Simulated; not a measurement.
# KF, a composed functional: a self-consistent calculation at fixed positions

Program: an electronic-structure code (development build), plane waves with its own PAW datasets. The cell matches entry 9008652 of the Crystallography Open Database, at 1.045 times its volume per atom.

## Input

Lengths are in Å, energies in eV and positions fractional. Keys for the starting density, mixing and convergence are left out.

```yaml
crystal:
  lattice:
    - [0.0, 2.71279357, 2.71279357]
    - [2.71279357, 0.0, 2.71279357]
    - [2.71279357, 2.71279357, 0.0]
  atoms:
    - { symbol: K, position: [0.0, 0.0, 0.0] }
    - { symbol: F, position: [0.5, 0.5, 0.5] }
kpoints:
  mp_grid: { grid: [6, 6, 6], shift: [0.0, 0.0, 0.0] }
magnetization:
  spin_polarized: false
scf:
  occupations: { method: fermi_dirac }
  lower_state_search: "off"
hamiltonian:
  pseudopotentials: { kind: paw }
  xc: { exchange: b88, correlation: pbe }
basis:
  ecutwfc: 420
```

## Result

- Free energy: -2354.6936 eV per cell, -1177.3468 eV per atom (its zero depends on the PAW datasets)
- Energy extrapolated to zero smearing: -2354.6936 eV per cell
- Valence electrons: 16
- k-points at the start of the run: 16
- Spin: not polarised

Electrons near each atom are the smooth valence density's integral over a sphere (radii in Å: K 1.40, F 0.96). The spheres may overlap, only waves up to 11 Å⁻¹ are summed, and the values aren't ionic charges.

| Atom | Electrons |
|---|---|
| K 1 | 7.86 |
| F 2 | 6.69 |

Long-wave Fourier components of the smooth valence density, as its integral over the cell times exp(-iG·r), in electrons:

| h k l | d, Å | Re | Im |
|---|---|---|---|
| 0 0 1 | 3.132 | -0.45 | 0.00 |
| 0 1 0 | 3.132 | -0.45 | 0.00 |
| 1 0 0 | 3.132 | -0.45 | 0.00 |
| 1 1 1 | 3.132 | -0.45 | 0.00 |
| 0 1 1 | 2.713 | 9.88 | 0.00 |
| 1 0 1 | 2.713 | 9.88 | 0.00 |
| 1 1 0 | 2.713 | 9.88 | 0.00 |
| 0 1 -1 | 1.918 | 6.48 | 0.00 |
| 1 0 -1 | 1.918 | 6.48 | 0.00 |
| 1 1 2 | 1.918 | 6.48 | 0.00 |
| 1 2 1 | 1.918 | 6.48 | 0.00 |
| 1 -1 0 | 1.918 | 6.48 | 0.00 |
| 2 1 1 | 1.918 | 6.48 | 0.00 |
| 0 1 2 | 1.636 | -1.19 | 0.00 |

This state isn't known to be the ground state.
